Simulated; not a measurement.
# MgB2, r2SCAN: a self-consistent calculation at fixed positions

Program: an electronic-structure code (development build), plane waves with its own PAW datasets. The cell is a known structure type with other elements put in, at an estimated volume, with no exact symmetry. It was generated, and needn't be a real material.

## Input

Lengths are in Å, energies in eV and positions fractional. Keys for the starting density, mixing and convergence are left out.

```yaml
crystal:
  lattice:
    - [3.21661328, -0.08925264, 0.00125095]
    - [-1.68560155, 2.85735891, 0.03728675]
    - [0.00142879, 0.04999241, 3.54698291]
  atoms:
    - { symbol: Mg, position: [0.972739, 0.013536, 0.992277] }
    - { symbol: B, position: [0.334581, 0.665362, 0.4937] }
    - { symbol: B, position: [0.664834, 0.34545, 0.500526] }
kpoints:
  mp_grid: { grid: [7, 6, 5], shift: [0.0, 0.0, 0.5] }
magnetization:
  spin_polarized: false
scf:
  occupations: { method: gaussian, width: 0.046 }
  lower_state_search: "off"
hamiltonian:
  pseudopotentials: { kind: paw }
  xc: r2scan
basis:
  ecutwfc: 500
```

## Result

- Free energy: -2239.7234 eV per cell, -746.5745 eV per atom (its zero depends on the PAW datasets)
- Energy extrapolated to zero smearing: -2239.7228 eV per cell
- Valence electrons: 16
- k-points at the start of the run: 106
- Spin: not polarised

Electrons near each atom are the smooth valence density's integral over a sphere (radii in Å: Mg 1.40, B 1.15). The spheres may overlap, only waves up to 11 Å⁻¹ are summed, and the values aren't ionic charges.

| Atom | Electrons |
|---|---|
| Mg 1 | 9.13 |
| B 2 | 2.96 |
| B 3 | 2.95 |

Long-wave Fourier components of the smooth valence density, as its integral over the cell times exp(-iG·r), in electrons:

| h k l | d, Å | Re | Im |
|---|---|---|---|
| 0 0 1 | 3.546 | 4.04 | 0.31 |
| 1 -1 0 | 2.858 | 5.53 | 1.73 |
| 0 1 0 | 2.809 | 5.49 | -0.54 |
| 1 0 0 | 2.725 | 5.48 | 1.16 |
| 1 -1 -1 | 2.239 | 6.65 | 1.28 |
| 0 1 1 | 2.232 | 6.94 | -0.24 |
| 1 -1 1 | 2.212 | 6.48 | 1.86 |
| 1 0 1 | 2.176 | 6.53 | 1.33 |
| 0 1 -1 | 2.173 | 6.67 | -0.84 |
| 1 0 -1 | 2.145 | 6.59 | 0.72 |
| 0 0 2 | 1.773 | 5.82 | 0.53 |
| 1 -2 0 | 1.658 | 4.90 | 1.70 |
| 2 -1 0 | 1.607 | 4.50 | 2.03 |
| 1 1 0 | 1.580 | 4.87 | 0.41 |

This state isn't known to be the ground state.
